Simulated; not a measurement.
# Ni4W, PBE: a self-consistent calculation at fixed positions

Program: an electronic-structure code (development build), plane waves with its own PAW datasets. The cell matches entry 1523560 of the Crystallography Open Database, at 1.010 times its volume per atom.

## Input

Lengths are in Å, energies in eV and positions fractional. Keys for the starting density, mixing and convergence are left out.

```yaml
crystal:
  lattice:
    - [0.0, 0.0, 3.564652]
    - [2.874395, -2.874395, 1.782326]
    - [2.874395, 2.874395, -1.782326]
  atoms:
    - { symbol: Ni, position: [0.4, 0.8, 0.6] }
    - { symbol: Ni, position: [0.2, 0.4, 0.8] }
    - { symbol: Ni, position: [0.6, 0.2, 0.4] }
    - { symbol: Ni, position: [0.8, 0.6, 0.2] }
    - { symbol: W, position: [0.0, 0.0, 0.0] }
kpoints:
  mp_grid: { grid: [6, 5, 5], shift: [0.0, 0.0, 0.0] }
magnetization:
  spin_polarized: false
scf:
  occupations: { method: fermi_dirac }
  lower_state_search: "off"
hamiltonian:
  pseudopotentials: { kind: paw }
  xc: pbe
basis:
  ecutwfc: 420
```

## Result

- Free energy: -33744.3452 eV per cell, -6748.8690 eV per atom (its zero depends on the PAW datasets)
- Energy extrapolated to zero smearing: -33744.2644 eV per cell
- Valence electrons: 86
- k-points at the start of the run: 76
- Spin: not polarised

Electrons near each atom are the smooth valence density's integral over a sphere (radii in Å: Ni 1.38, W 1.40). The spheres may overlap, only waves up to 11 Å⁻¹ are summed, and the values aren't ionic charges.

| Atom | Electrons |
|---|---|
| Ni 1 | 18.08 |
| Ni 2 | 18.08 |
| Ni 3 | 18.08 |
| Ni 4 | 18.08 |
| W 5 | 12.66 |

Long-wave Fourier components of the smooth valence density, as its integral over the cell times exp(-iG·r), in electrons:

| h k l | d, Å | Re | Im |
|---|---|---|---|
| 0 1 0 | 4.065 | -5.68 | 0.00 |
| 0 0 1 | 4.065 | -5.68 | 0.00 |
| 1 1 0 | 3.030 | -6.33 | 0.00 |
| 1 0 0 | 3.030 | -6.33 | 0.00 |
| 1 0 -1 | 3.030 | -6.33 | 0.00 |
| 1 1 -1 | 3.030 | -6.33 | 0.00 |
| 0 1 1 | 2.874 | -6.45 | 0.00 |
| 0 1 -1 | 2.874 | -6.45 | 0.00 |
| 1 2 0 | 2.085 | 47.3 | 0.00 |
| 1 0 1 | 2.085 | 47.3 | 0.00 |
| 1 0 -2 | 2.085 | -6.60 | 0.00 |
| 1 1 1 | 2.085 | -6.60 | 0.00 |
| 1 2 -1 | 2.085 | -6.60 | 0.00 |
| 1 -1 0 | 2.085 | -6.60 | 0.00 |

This state isn't known to be the ground state.
